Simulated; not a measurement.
# GaCo3N, r2SCAN: a self-consistent calculation at fixed positions

Program: an electronic-structure code (development build), plane waves with its own PAW datasets. The cell is a known structure type with other elements put in, then strained and with its atoms displaced. It was generated, and needn't be a real material.

## Input

Lengths are in Å, energies in eV and positions fractional. Keys for the starting density, mixing and convergence are left out.

```yaml
crystal:
  lattice:
    - [3.719267, 0.006686, 0.017228]
    - [0.006686, 3.709481, -0.001878]
    - [0.017228, -0.001878, 3.726941]
  atoms:
    - { symbol: Ga, position: [0.044272, 0.999631, 0.994716] }
    - { symbol: Co, position: [0.98171, 0.538214, 0.521802] }
    - { symbol: Co, position: [0.506482, 0.006921, 0.543676] }
    - { symbol: Co, position: [0.490779, 0.487487, 0.937542] }
    - { symbol: "N", position: [0.480625, 0.504942, 0.475146] }
kpoints:
  mp_grid: { grid: [5, 5, 5], shift: [0.0, 0.5, 0.5] }
magnetization:
  spin_polarized: true
scf:
  occupations: { method: fermi_dirac }
hamiltonian:
  pseudopotentials: { kind: paw }
  xc: r2scan
basis:
  ecutwfc: 500
```

## Result

- Free energy: -19569.3280 eV per cell, -3913.8656 eV per atom (its zero depends on the PAW datasets)
- Energy extrapolated to zero smearing: -19569.2904 eV per cell
- Valence electrons: 69
- k-points at the start of the run: 63
- Spin: collinear
- Total spin moment of the cell: about 3.2 μB

Electrons near each atom are the smooth valence density's integral over a sphere (radii in Å: Ga 1.40, Co 1.39, N 1.02). The spheres may overlap, only waves up to 11 Å⁻¹ are summed, and the values aren't ionic charges. The spin moments are the program's own, from other spheres that don't overlap.

| Atom | Electrons | Spin moment, μB |
|---|---|---|
| Ga 1 | 12.37 | -0.03 |
| Co 2 | 17.56 | 1.01 |
| Co 3 | 17.58 | 1.05 |
| Co 4 | 17.78 | 0.99 |
| N 5 | 5.37 | 0.10 |

Long-wave Fourier components of the smooth valence density, as its integral over the cell times exp(-iG·r), in electrons:

| h k l | d, Å | Re | Im |
|---|---|---|---|
| 0 0 1 | 3.727 | -7.91 | 10.8 |
| 1 0 0 | 3.719 | -7.96 | -1.89 |
| 0 1 0 | 3.709 | -7.10 | 1.76 |
| 1 0 1 | 2.645 | -0.17 | -9.78 |
| 1 1 0 | 2.631 | -0.73 | 2.07 |
| 0 1 -1 | 2.631 | 0.36 | -1.12 |
| 0 1 1 | 2.628 | 0.61 | -5.31 |
| 1 -1 0 | 2.622 | -0.05 | -6.26 |
| 1 0 -1 | 2.620 | -0.13 | 0.96 |
| 1 1 1 | 2.155 | 33.0 | -3.41 |
| 1 -1 1 | 2.152 | 34.1 | 0.67 |
| 1 1 -1 | 2.144 | 34.5 | -2.60 |
| 1 -1 -1 | 2.137 | 32.5 | 1.25 |
| 0 0 2 | 1.863 | 30.9 | 0.38 |

This state isn't known to be the ground state.
